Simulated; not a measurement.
# Ga4Cd2S8, r2SCAN: a self-consistent calculation at fixed positions

Program: an electronic-structure code (development build), plane waves with its own PAW datasets. The cell is a slab in vacuum. It was generated, and needn't be a real material.

## Input

Lengths are in Å, energies in eV and positions fractional. Keys for the starting density, mixing and convergence are left out.

```yaml
crystal:
  lattice:
    - [5.770888, 0.0, 0.0]
    - [-0.220868, 5.675047, 0.0]
    - [0.0, 0.0, 25.95184424]
  atoms:
    - { symbol: Ga, position: [0.433515, 0.566613, 0.32976539] }
    - { symbol: Ga, position: [0.839251, 0.087035, 0.5268843] }
    - { symbol: Ga, position: [0.898206, 0.576444, 0.43011136] }
    - { symbol: Ga, position: [0.345077, 0.158864, 0.63154125] }
    - { symbol: Cd, position: [0.900072, 0.082095, 0.32752971] }
    - { symbol: Cd, position: [0.397614, 0.577578, 0.53455671] }
    - { symbol: S, position: [0.618589, 0.840377, 0.46998469] }
    - { symbol: S, position: [0.081183, 0.372599, 0.67247029] }
    - { symbol: S, position: [0.616624, 0.342693, 0.38795868] }
    - { symbol: S, position: [0.061985, 0.886961, 0.58701357] }
    - { symbol: S, position: [0.129963, 0.303331, 0.46706979] }
    - { symbol: S, position: [0.590014, 0.926721, 0.6606345] }
    - { symbol: S, position: [0.194372, 0.818817, 0.39350609] }
    - { symbol: S, position: [0.639664, 0.384176, 0.58850377] }
kpoints:
  mp_grid: { grid: [3, 3, 1], shift: [0.5, 0.0, 0.0] }
magnetization:
  spin_polarized: false
scf:
  occupations: { method: fermi_dirac }
  lower_state_search: "off"
hamiltonian:
  pseudopotentials: { kind: paw }
  xc: r2scan
efield:
  axis: 3
  dipole_correction: true
basis:
  ecutwfc: 500
```

## Result

- Free energy: -38944.9935 eV per cell, -2781.7853 eV per atom (its zero depends on the PAW datasets)
- Energy extrapolated to zero smearing: -38944.8014 eV per cell
- Valence electrons: 140
- k-points at the start of the run: 5
- Spin: not polarised

Electrons near each atom are the smooth valence density's integral over a sphere (radii in Å: Ga 1.40, Cd 1.40, S 1.32). The spheres may overlap, only waves up to 11 Å⁻¹ are summed, and the values aren't ionic charges.

| Atom | Electrons |
|---|---|
| Ga 1 | 11.79 |
| Ga 2 | 11.84 |
| Ga 3 | 12.09 |
| Ga 4 | 12.35 |
| Cd 5 | 18.46 |
| Cd 6 | 18.73 |
| S 7 | 5.28 |
| S 8 | 5.00 |
| S 9 | 5.33 |
| S 10 | 5.18 |
| S 11 | 5.24 |
| S 12 | 5.12 |
| S 13 | 5.18 |
| S 14 | 5.32 |

Long-wave Fourier components of the smooth valence density, as the integral over the cell of the density times exp(-iG·r), in electrons:

| h k l | d, Å | Re | Im |
|---|---|---|---|
| 0 0 1 | 25.952 | -105 | -11.7 |
| 0 0 2 | 12.976 | 31.2 | 7.05 |
| 0 0 3 | 8.651 | 19.6 | 11.0 |
| 0 0 4 | 6.488 | -17.7 | -23.4 |
| 1 0 0 | 5.766 | -2.18 | 2.62 |
| 0 1 0 | 5.675 | -3.55 | -7.39 |
| 1 0 1 | 5.629 | 16.2 | -13.7 |
| 1 0 -1 | 5.629 | -10.6 | 9.55 |
| 0 1 1 | 5.544 | 13.2 | 5.77 |
| 0 1 -1 | 5.544 | 0.79 | -1.93 |
| 1 0 2 | 5.270 | -19.8 | 18.7 |
| 1 0 -2 | 5.270 | 13.5 | -15.4 |
| 0 1 2 | 5.199 | -22.9 | 0.96 |
| 0 1 -2 | 5.199 | -3.74 | 17.0 |

This state isn't known to be the ground state.
